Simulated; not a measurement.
# P2K4Be, PBE: a self-consistent calculation at fixed positions

Program: an electronic-structure code (development build), plane waves with its own PAW datasets. The cell matches entry 8104383 of the Crystallography Open Database, at 0.982 times its volume per atom.

## Input

Lengths are in Å, energies in eV and positions fractional. Keys for the starting density, mixing and convergence are left out.

```yaml
crystal:
  lattice:
    - [5.55376, 0.0, 0.0]
    - [-2.77688, 4.809698, 0.0]
    - [0.0, -3.206462, 8.325999]
  atoms:
    - { symbol: P, position: [0.07885, 0.1577, 0.23655] }
    - { symbol: P, position: [0.92115, 0.8423, 0.76345] }
    - { symbol: K, position: [0.37662, 0.75324, 0.12986] }
    - { symbol: K, position: [0.62338, 0.24676, 0.87014] }
    - { symbol: K, position: [0.20862, 0.41724, 0.62586] }
    - { symbol: K, position: [0.79138, 0.58276, 0.37414] }
    - { symbol: Be, position: [0.0, 0.0, 0.0] }
kpoints:
  mp_grid: { grid: [4, 4, 2], shift: [0.0, 0.5, 0.0] }
magnetization:
  spin_polarized: false
scf:
  occupations: { method: fermi_dirac }
  lower_state_search: "off"
hamiltonian:
  pseudopotentials: { kind: paw }
  xc: pbe
basis:
  ecutwfc: 420
```

## Result

- Free energy: -7758.0179 eV per cell, -1108.2883 eV per atom (its zero depends on the PAW datasets)
- Energy extrapolated to zero smearing: -7758.0178 eV per cell
- Valence electrons: 48
- k-points at the start of the run: 12
- Spin: not polarised

Electrons near each atom are the smooth valence density's integral over a sphere (radii in Å: P 1.39, K 1.40, Be 1.31). The spheres may overlap, only waves up to 11 Å⁻¹ are summed, and the values aren't ionic charges.

| Atom | Electrons |
|---|---|
| P 1 | 4.48 |
| P 2 | 4.48 |
| K 3 | 7.85 |
| K 4 | 7.85 |
| K 5 | 7.84 |
| K 6 | 7.84 |
| Be 7 | 2.24 |

Long-wave Fourier components of the smooth valence density, as its integral over the cell times exp(-iG·r), in electrons:

| h k l | d, Å | Re | Im |
|---|---|---|---|
| 0 0 1 | 8.326 | 2.23 | 0.00 |
| 1 0 0 | 4.723 | 1.45 | 0.00 |
| 1 -1 0 | 4.723 | 1.45 | 0.00 |
| 0 1 -1 | 4.723 | 1.45 | 0.00 |
| 1 0 -1 | 4.488 | -6.31 | 0.00 |
| 1 -1 1 | 4.488 | -6.31 | 0.00 |
| 0 1 0 | 4.488 | -6.31 | 0.00 |
| 0 0 2 | 4.163 | -6.39 | 0.00 |
| 1 0 1 | 3.810 | -7.37 | 0.00 |
| 1 -1 -1 | 3.810 | -7.37 | 0.00 |
| 0 1 -2 | 3.810 | -7.37 | 0.00 |
| 1 0 -2 | 3.465 | 16.3 | 0.00 |
| 1 -1 2 | 3.465 | 16.3 | 0.00 |
| 0 1 1 | 3.465 | 16.3 | 0.00 |

This state isn't known to be the ground state.
